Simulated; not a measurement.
# ErRh, r2SCAN: a self-consistent calculation at fixed positions

Program: an electronic-structure code (development build), plane waves with its own PAW datasets. The cell matches entry 1524190 of the Crystallography Open Database, at 1.010 times its volume per atom.

## Input

Lengths are in Å, energies in eV and positions fractional. Keys for the starting density, mixing and convergence are left out.

```yaml
crystal:
  lattice:
    - [3.37237382, 0.0, 0.0]
    - [0.0, 3.37237382, 0.0]
    - [0.0, 0.0, 3.37237382]
  atoms:
    - { symbol: Er, position: [0.0, 0.0, 0.0] }
    - { symbol: Rh, position: [0.5, 0.5, 0.5] }
kpoints:
  mp_grid: { grid: [5, 5, 5], shift: [0.0, 0.0, 0.0] }
magnetization:
  spin_polarized: true
scf:
  occupations: { method: fermi_dirac }
hamiltonian:
  pseudopotentials: { kind: paw }
  xc: r2scan
basis:
  ecutwfc: 500
```

## Result

- Free energy: -18516.8981 eV per cell, -9258.4491 eV per atom (its zero depends on the PAW datasets)
- Energy extrapolated to zero smearing: -18516.8934 eV per cell
- Valence electrons: 39
- k-points at the start of the run: 63 (the crystal's symmetry wasn't imposed)
- Spin: collinear
- Total spin moment of the cell: about 3.0 μB

Electrons near each atom are the smooth valence density's integral over a sphere (radii in Å: Er 1.40, Rh 1.40). The spheres may overlap, only waves up to 11 Å⁻¹ are summed, and the values aren't ionic charges. The spin moments are the program's own, from other spheres that don't overlap.

| Atom | Electrons | Spin moment, μB |
|---|---|---|
| Er 1 | 19.96 | 2.97 |
| Rh 2 | 16.32 | -0.01 |

Long-wave Fourier components of the smooth valence density, as its integral over the cell times exp(-iG·r), in electrons:

| h k l | d, Å | Re | Im |
|---|---|---|---|
| 0 0 1 | 3.372 | 3.65 | 0.00 |
| 0 1 0 | 3.372 | 3.65 | 0.00 |
| 1 0 0 | 3.372 | 3.65 | 0.00 |
| 0 1 1 | 2.385 | 20.5 | 0.00 |
| 0 1 -1 | 2.385 | 20.5 | 0.00 |
| 1 0 1 | 2.385 | 20.5 | 0.00 |
| 1 0 -1 | 2.385 | 20.5 | 0.00 |
| 1 1 0 | 2.385 | 20.5 | 0.00 |
| 1 -1 0 | 2.385 | 20.5 | 0.00 |
| 1 1 1 | 1.947 | 3.51 | 0.00 |
| 1 1 -1 | 1.947 | 3.51 | 0.00 |
| 1 -1 1 | 1.947 | 3.51 | 0.00 |
| 1 -1 -1 | 1.947 | 3.51 | 0.00 |
| 0 0 2 | 1.686 | 12.9 | 0.00 |

This state isn't known to be the ground state. An open f shell has many self-consistent states, and a run often ends in a higher one.
